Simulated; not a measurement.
# ErB2, PBE: a self-consistent calculation at fixed positions

Program: an electronic-structure code (development build), plane waves with its own PAW datasets. The cell matches entry 1510665 of the Crystallography Open Database, at 0.965 times its volume per atom.

## Input

Lengths are in Å, energies in eV and positions fractional. Keys for the starting density, mixing and convergence are left out.

```yaml
crystal:
  lattice:
    - [3.24073794, 0.0, 0.0]
    - [-1.62036897, 2.8065581, 0.0]
    - [0.0, 0.0, 3.74463316]
  atoms:
    - { symbol: Er, position: [0.0, 0.0, 0.0] }
    - { symbol: B, position: [0.3333, 0.6667, 0.5] }
    - { symbol: B, position: [0.6666, 0.3333, 0.5] }
kpoints:
  mp_grid: { grid: [6, 6, 5], shift: [0.0, 0.0, 0.0] }
magnetization:
  spin_polarized: false
scf:
  occupations: { method: fermi_dirac, width: 0.0303 }
  lower_state_search: "off"
hamiltonian:
  pseudopotentials: { kind: paw }
  xc: pbe
basis:
  ecutwfc: 420
```

## Result

- Free energy: -12398.9462 eV per cell, -4132.9821 eV per atom (its zero depends on the PAW datasets)
- Energy extrapolated to zero smearing: -12398.9118 eV per cell
- Valence electrons: 28
- k-points at the start of the run: 39
- Spin: not polarised

Electrons near each atom are the smooth valence density's integral over a sphere (radii in Å: Er 1.40, B 1.15). The spheres may overlap, only waves up to 11 Å⁻¹ are summed, and the values aren't ionic charges.

| Atom | Electrons |
|---|---|
| Er 1 | 20.31 |
| B 2 | 3.02 |
| B 3 | 3.02 |

Long-wave Fourier components of the smooth valence density, as its integral over the cell times exp(-iG·r), in electrons:

| h k l | d, Å | Re | Im |
|---|---|---|---|
| 0 0 1 | 3.745 | 12.8 | 0.00 |
| 1 0 0 | 2.807 | 12.6 | 0.00 |
| 1 -1 0 | 2.807 | 12.6 | 0.00 |
| 0 1 0 | 2.807 | 12.6 | 0.00 |
| 1 0 1 | 2.246 | 12.3 | 0.00 |
| 1 0 -1 | 2.246 | 12.3 | 0.00 |
| 1 -1 1 | 2.246 | 12.3 | 0.00 |
| 1 -1 -1 | 2.246 | 12.3 | 0.00 |
| 0 1 1 | 2.246 | 12.3 | 0.00 |
| 0 1 -1 | 2.246 | 12.3 | 0.00 |
| 0 0 2 | 1.872 | 10.0 | 0.00 |
| 2 -1 0 | 1.620 | 7.78 | 0.00 |
| 1 1 0 | 1.620 | 7.78 | 0.00 |
| 1 -2 0 | 1.620 | 7.78 | 0.00 |

This state isn't known to be the ground state.
